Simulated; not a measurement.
# Na6P2NiZrF6, r2SCAN: a self-consistent calculation at fixed positions

Program: an electronic-structure code (development build), plane waves with its own PAW datasets. The cell is a stack of two films. It was generated, and needn't be a real material.

## Input

Lengths are in Å, energies in eV and positions fractional. Keys for the starting density, mixing and convergence are left out.

```yaml
crystal:
  lattice:
    - [5.143535, -0.02869, -0.188689]
    - [2.596612, -4.517598, -0.065069]
    - [-0.482683, -0.086473, 13.401305]
  atoms:
    - { symbol: Na, position: [0.465274, 0.392491, 0.047975] }
    - { symbol: Na, position: [0.464086, 0.390682, 0.331022] }
    - { symbol: Na, position: [0.799701, 0.723778, 0.239783] }
    - { symbol: Na, position: [0.12453, 0.064526, 0.518212] }
    - { symbol: Na, position: [0.786894, 0.728945, 0.429083] }
    - { symbol: Na, position: [0.130614, 0.059464, 0.145502] }
    - { symbol: P, position: [0.798755, 0.723822, 0.050654] }
    - { symbol: P, position: [0.130074, 0.058428, 0.334066] }
    - { symbol: Ni, position: [0.985278, 0.969615, 0.921508] }
    - { symbol: Zr, position: [0.321306, 0.292303, 0.726187] }
    - { symbol: F, position: [0.146995, 0.128039, 0.823415] }
    - { symbol: F, position: [0.984427, 0.463631, 0.632671] }
    - { symbol: F, position: [0.483364, 0.468014, 0.633253] }
    - { symbol: F, position: [0.642416, 0.128494, 0.822796] }
    - { symbol: F, position: [0.487687, 0.967257, 0.63025] }
    - { symbol: F, position: [0.15322, 0.623625, 0.821773] }
kpoints:
  mp_grid: { grid: [4, 4, 2], shift: [0.5, 0.5, 0.5] }
magnetization:
  spin_polarized: false
scf:
  occupations: { method: fermi_dirac, width: 0.1161 }
  lower_state_search: "off"
hamiltonian:
  pseudopotentials: { kind: paw }
  xc: r2scan
basis:
  ecutwfc: 500
```

## Result

- Free energy: -25358.0275 eV per cell, -1584.8767 eV per atom (its zero depends on the PAW datasets)
- Energy extrapolated to zero smearing: -25357.8796 eV per cell
- Valence electrons: 136
- k-points at the start of the run: 16
- Spin: not polarised

Electrons near each atom are the smooth valence density's integral over a sphere (radii in Å: Na 1.40, P 1.39, Ni 1.38, Zr 1.40, F 0.96). The spheres may overlap, only waves up to 11 Å⁻¹ are summed, and the values aren't ionic charges.

| Atom | Electrons |
|---|---|
| Na 1 | 8.26 |
| Na 2 | 8.28 |
| Na 3 | 8.39 |
| Na 4 | 8.43 |
| Na 5 | 8.20 |
| Na 6 | 8.38 |
| P 7 | 4.21 |
| P 8 | 4.40 |
| Ni 9 | 17.28 |
| Zr 10 | 10.95 |
| F 11 | 6.77 |
| F 12 | 6.81 |
| F 13 | 6.74 |
| F 14 | 6.85 |
| F 15 | 6.79 |
| F 16 | 6.79 |

Long-wave Fourier components of the smooth valence density, as its integral over the cell times exp(-iG·r), in electrons:

| h k l | d, Å | Re | Im |
|---|---|---|---|
| 0 0 1 | 13.374 | 4.57 | 19.4 |
| 0 0 2 | 6.687 | -7.78 | 5.84 |
| 0 1 0 | 4.503 | 13.9 | -9.28 |
| 1 1 0 | 4.482 | 1.49 | 10.9 |
| 0 0 3 | 4.458 | 1.96 | 7.28 |
| 1 0 0 | 4.437 | 12.2 | -10.8 |
| 1 1 -1 | 4.325 | 32.5 | 13.1 |
| 1 0 -1 | 4.302 | -2.21 | -2.38 |
| 0 1 1 | 4.285 | 27.5 | 4.30 |
| 0 1 -1 | 4.250 | -1.46 | -6.16 |
| 1 1 1 | 4.179 | 11.9 | 14.4 |
| 1 0 1 | 4.127 | 27.3 | 1.53 |
| 1 1 -2 | 3.825 | 32.2 | -24.0 |
| 1 0 -2 | 3.822 | 16.1 | -9.51 |

This state isn't known to be the ground state.
